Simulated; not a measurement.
# NBiNa3, PBE: a self-consistent calculation at fixed positions

Program: an electronic-structure code (development build), plane waves with its own PAW datasets. The cell is a known structure type with other elements put in, then strained and with its atoms displaced. It was generated, and needn't be a real material.

## Input

Lengths are in Å, energies in eV and positions fractional. Keys for the starting density, mixing and convergence are left out.

```yaml
crystal:
  lattice:
    - [4.648388, -0.039927, -0.000483]
    - [-0.039927, 4.351826, -0.053068]
    - [-0.000483, -0.053068, 4.609751]
  atoms:
    - { symbol: "N", position: [0.500393, 0.516526, 0.490988] }
    - { symbol: Bi, position: [0.014507, 0.005025, 0.022074] }
    - { symbol: Na, position: [0.011893, 0.503867, 0.495881] }
    - { symbol: Na, position: [0.492727, 0.013133, 0.526594] }
    - { symbol: Na, position: [0.502209, 0.491581, 0.004014] }
kpoints:
  mp_grid: { grid: [4, 4, 4], shift: [0.5, 0.5, 0.0] }
magnetization:
  spin_polarized: false
scf:
  occupations: { method: fermi_dirac }
  lower_state_search: "off"
hamiltonian:
  pseudopotentials: { kind: paw }
  xc: pbe
basis:
  ecutwfc: 420
```

## Result

- Free energy: -17237.6203 eV per cell, -3447.5241 eV per atom (its zero depends on the PAW datasets)
- Energy extrapolated to zero smearing: -17237.5452 eV per cell
- Valence electrons: 47
- k-points at the start of the run: 32
- Spin: not polarised

Electrons near each atom are the smooth valence density's integral over a sphere (radii in Å: N 1.02, Bi 1.40, Na 1.40). The spheres may overlap, only waves up to 11 Å⁻¹ are summed, and the values aren't ionic charges.

| Atom | Electrons |
|---|---|
| N 1 | 4.55 |
| Bi 2 | 12.86 |
| Na 3 | 8.53 |
| Na 4 | 8.63 |
| Na 5 | 8.54 |

Long-wave Fourier components of the smooth valence density, as its integral over the cell times exp(-iG·r), in electrons:

| h k l | d, Å | Re | Im |
|---|---|---|---|
| 1 0 0 | 4.648 | -1.07 | -1.83 |
| 0 0 1 | 4.609 | -1.02 | -0.92 |
| 0 1 0 | 4.350 | -1.18 | -0.72 |
| 1 0 -1 | 3.273 | 5.30 | 2.25 |
| 1 0 1 | 3.272 | 5.17 | -1.98 |
| 1 -1 0 | 3.205 | 5.26 | -1.11 |
| 0 1 -1 | 3.202 | 5.18 | -1.14 |
| 1 1 0 | 3.148 | 5.04 | -0.21 |
| 0 1 1 | 3.127 | 5.12 | -0.07 |
| 1 -1 1 | 2.652 | 22.6 | -2.79 |
| 1 1 -1 | 2.621 | 22.4 | 1.02 |
| 1 -1 -1 | 2.610 | 22.1 | 1.48 |
| 1 1 1 | 2.579 | 21.9 | -3.18 |
| 2 0 0 | 2.324 | 25.6 | -1.52 |

This state isn't known to be the ground state.
